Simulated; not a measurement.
# Na7F8, PBE: a self-consistent calculation at fixed positions

Program: an electronic-structure code (development build), plane waves with its own PAW datasets. The cell is a crystal's, with a point defect. It was generated, and needn't be a real material.

## Input

Lengths are in Å, energies in eV and positions fractional. Keys for the starting density, mixing and convergence are left out.

```yaml
crystal:
  lattice:
    - [0.0, 4.64909058, 4.64909058]
    - [4.64909058, 0.0, 4.64909058]
    - [4.64909058, 4.64909058, 0.0]
  atoms:
    - { symbol: Na, position: [0.0, 0.0, 0.5] }
    - { symbol: Na, position: [0.0, 0.5, 0.0] }
    - { symbol: Na, position: [0.0, 0.5, 0.5] }
    - { symbol: Na, position: [0.5, 0.0, 0.0] }
    - { symbol: Na, position: [0.5, 0.0, 0.5] }
    - { symbol: Na, position: [0.5, 0.5, 0.0] }
    - { symbol: Na, position: [0.5, 0.5, 0.5] }
    - { symbol: F, position: [0.25, 0.25, 0.25] }
    - { symbol: F, position: [0.252987657, 0.252987657, 0.747012343], spin: 0.1667 }
    - { symbol: F, position: [0.252987657, 0.747012343, 0.252987657], spin: 0.1667 }
    - { symbol: F, position: [0.252987657, 0.747012343, 0.747012343], spin: 0.1667 }
    - { symbol: F, position: [0.747012343, 0.252987657, 0.252987657], spin: 0.1667 }
    - { symbol: F, position: [0.747012343, 0.252987657, 0.747012343], spin: 0.1667 }
    - { symbol: F, position: [0.747012343, 0.747012343, 0.252987657], spin: 0.1667 }
    - { symbol: F, position: [0.75, 0.75, 0.75] }
kpoints:
  mp_grid: { grid: [4, 4, 4], shift: [0.0, 0.0, 0.0] }
magnetization:
  spin_polarized: true
scf:
  occupations: { method: fermi_dirac }
hamiltonian:
  pseudopotentials: { kind: paw }
  xc: pbe
basis:
  ecutwfc: 420
```

## Result

- Free energy: -16887.0271 eV per cell, -1125.8018 eV per atom (its zero depends on the PAW datasets)
- Energy extrapolated to zero smearing: -16886.8675 eV per cell
- Valence electrons: 119
- k-points at the start of the run: 8
- Spin: collinear
- Total spin moment of the cell: about 0.7 μB

Electrons near each atom are the smooth valence density's integral over a sphere (radii in Å: Na 1.40, F 0.96). The spheres may overlap, only waves up to 11 Å⁻¹ are summed, and the values aren't ionic charges. The spin moments are the program's own, from other spheres that don't overlap.

| Atom | Electrons | Spin moment, μB |
|---|---|---|
| Na 1 | 8.42 | 0.00 |
| Na 2 | 8.42 | 0.00 |
| Na 3 | 8.42 | 0.00 |
| Na 4 | 8.42 | 0.00 |
| Na 5 | 8.42 | 0.00 |
| Na 6 | 8.42 | 0.00 |
| Na 7 | 8.48 | 0.00 |
| F 8 | 6.71 | 0.01 |
| F 9 | 6.65 | 0.11 |
| F 10 | 6.65 | 0.11 |
| F 11 | 6.65 | 0.11 |
| F 12 | 6.65 | 0.11 |
| F 13 | 6.65 | 0.11 |
| F 14 | 6.65 | 0.11 |
| F 15 | 6.71 | 0.01 |

Long-wave Fourier components of the smooth valence density, as its integral over the cell times exp(-iG·r), in electrons:

| h k l | d, Å | Re | Im |
|---|---|---|---|
| 0 0 1 | 5.368 | -8.58 | 0.00 |
| 0 1 0 | 5.368 | -8.58 | 0.00 |
| 1 0 0 | 5.368 | -8.58 | 0.00 |
| 1 1 1 | 5.368 | -8.58 | 0.00 |
| 0 1 1 | 4.649 | -7.63 | 0.00 |
| 1 0 1 | 4.649 | -7.63 | 0.00 |
| 1 1 0 | 4.649 | -7.63 | 0.00 |
| 0 1 -1 | 3.287 | -6.81 | 0.00 |
| 1 0 -1 | 3.287 | -6.81 | 0.00 |
| 1 1 2 | 3.287 | -6.81 | 0.00 |
| 1 -1 0 | 3.287 | -6.81 | 0.00 |
| 1 2 1 | 3.287 | -6.81 | 0.00 |
| 2 1 1 | 3.287 | -6.81 | 0.00 |
| 1 1 -1 | 2.804 | -6.26 | 0.00 |

This state isn't known to be the ground state.
